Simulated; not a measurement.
# Tb2Co2AlC, PBE: a self-consistent calculation at fixed positions

Program: an electronic-structure code (development build), plane waves with its own PAW datasets. The cell is a known structure type with other elements put in, then strained and with its atoms displaced. It was generated, and needn't be a real material.

## Input

Lengths are in Å, energies in eV and positions fractional. Keys for the starting density, mixing and convergence are left out.

```yaml
crystal:
  lattice:
    - [-1.916747, 2.964791, 4.325739]
    - [4.055099, -0.04389, 0.131521]
    - [1.852591, 3.043842, -4.40845]
  atoms:
    - { symbol: Tb, position: [0.218225, 0.696292, 0.814284] }
    - { symbol: Tb, position: [0.813308, 0.284054, 0.1814] }
    - { symbol: Co, position: [0.281168, 0.991207, 0.2829] }
    - { symbol: Co, position: [0.724597, 0.978367, 0.718561] }
    - { symbol: Al, position: [0.498379, 0.502296, 0.499493] }
    - { symbol: C, position: [0.006658, 0.991627, 0.023605] }
kpoints:
  mp_grid: { grid: [4, 5, 4], shift: [0.0, 0.5, 0.0] }
magnetization:
  spin_polarized: false
scf:
  occupations: { method: fermi_dirac }
  lower_state_search: "off"
hamiltonian:
  pseudopotentials: { kind: paw }
  xc: pbe
basis:
  ecutwfc: 420
```

## Result

- Free energy: -30919.8632 eV per cell, -5153.3105 eV per atom (its zero depends on the PAW datasets)
- Energy extrapolated to zero smearing: -30919.0171 eV per cell
- Valence electrons: 79
- k-points at the start of the run: 42
- Spin: not polarised

Electrons near each atom are the smooth valence density's integral over a sphere (radii in Å: Tb 1.40, Co 1.39, Al 1.40, C 1.06). The spheres may overlap, only waves up to 11 Å⁻¹ are summed, and the values aren't ionic charges.

| Atom | Electrons |
|---|---|
| Tb 1 | 16.84 |
| Tb 2 | 16.90 |
| Co 3 | 17.54 |
| Co 4 | 17.18 |
| Al 5 | 2.32 |
| C 6 | 4.26 |

Long-wave Fourier components of the smooth valence density, as its integral over the cell times exp(-iG·r), in electrons:

| h k l | d, Å | Re | Im |
|---|---|---|---|
| 0 0 1 | 5.032 | 8.01 | -0.31 |
| 1 0 0 | 4.909 | 5.26 | -0.94 |
| 1 0 -1 | 4.425 | 12.1 | 2.47 |
| 0 1 0 | 3.774 | 22.3 | 2.40 |
| 1 -1 -1 | 3.595 | 18.0 | -0.91 |
| 1 -1 0 | 3.389 | -25.2 | 4.27 |
| 0 1 1 | 3.326 | -27.8 | -2.74 |
| 1 0 1 | 3.003 | 2.45 | -1.92 |
| 0 1 -1 | 2.784 | 15.5 | 0.84 |
| 1 1 0 | 2.708 | 15.3 | -1.06 |
| 1 0 -2 | 2.676 | -22.6 | 2.98 |
| 2 0 -1 | 2.620 | -19.1 | 3.96 |
| 1 -1 -2 | 2.611 | 9.45 | -1.47 |
| 2 -1 -1 | 2.605 | 14.4 | -3.75 |

This state isn't known to be the ground state.
